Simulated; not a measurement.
# Co4As4, PBE: a self-consistent calculation at fixed positions

Program: an electronic-structure code (development build), plane waves with its own PAW datasets. The cell is a known structure type with other elements put in, at an estimated volume. It was generated, and needn't be a real material.

## Input

Lengths are in Å, energies in eV and positions fractional. Keys for the starting density, mixing and convergence are left out.

```yaml
crystal:
  lattice:
    - [5.501898, 0.0, 0.0]
    - [0.0, 3.504768, 0.0]
    - [0.0, 0.0, 5.873913]
  atoms:
    - { symbol: Co, position: [0.05, 0.25, 0.21] }
    - { symbol: Co, position: [0.45, 0.75, 0.71] }
    - { symbol: Co, position: [0.55, 0.25, 0.29] }
    - { symbol: Co, position: [0.95, 0.75, 0.79] }
    - { symbol: As, position: [0.21, 0.25, 0.58] }
    - { symbol: As, position: [0.29, 0.75, 0.08] }
    - { symbol: As, position: [0.71, 0.25, 0.92] }
    - { symbol: As, position: [0.79, 0.75, 0.42] }
kpoints:
  mp_grid: { grid: [3, 5, 3], shift: [0.5, 0.5, 0.0] }
magnetization:
  spin_polarized: false
scf:
  occupations: { method: fermi_dirac }
  lower_state_search: "off"
hamiltonian:
  pseudopotentials: { kind: paw }
  xc: pbe
basis:
  ecutwfc: 420
```

## Result

- Free energy: -39930.5869 eV per cell, -4991.3234 eV per atom (its zero depends on the PAW datasets)
- Energy extrapolated to zero smearing: -39930.4743 eV per cell
- Valence electrons: 128
- k-points at the start of the run: 12
- Spin: not polarised

Electrons near each atom are the smooth valence density's integral over a sphere (radii in Å: Co 1.39, As 1.40). The spheres may overlap, only waves up to 11 Å⁻¹ are summed, and the values aren't ionic charges.

| Atom | Electrons |
|---|---|
| Co 1 | 16.98 |
| Co 2 | 16.98 |
| Co 3 | 16.98 |
| Co 4 | 16.98 |
| As 5 | 14.30 |
| As 6 | 14.30 |
| As 7 | 14.30 |
| As 8 | 14.30 |

Long-wave Fourier components of the smooth valence density, as its integral over the cell times exp(-iG·r), in electrons:

| h k l | d, Å | Re | Im |
|---|---|---|---|
| 1 0 1 | 4.016 | 3.22 | 0.00 |
| 1 0 -1 | 4.016 | 3.22 | 0.00 |
| 0 1 1 | 3.010 | -29.6 | 0.00 |
| 0 1 -1 | 3.010 | 29.6 | 0.00 |
| 0 0 2 | 2.937 | -22.6 | 0.00 |
| 2 0 0 | 2.751 | 5.80 | 0.00 |
| 1 1 1 | 2.640 | 27.4 | 0.00 |
| 1 1 -1 | 2.640 | 27.4 | 0.00 |
| 1 -1 1 | 2.640 | -27.4 | 0.00 |
| 1 -1 -1 | 2.640 | -27.4 | 0.00 |
| 1 0 2 | 2.591 | -36.4 | 0.00 |
| 1 0 -2 | 2.591 | 36.4 | 0.00 |
| 2 0 1 | 2.491 | -17.9 | 0.00 |
| 2 0 -1 | 2.491 | 17.9 | 0.00 |

This state isn't known to be the ground state.
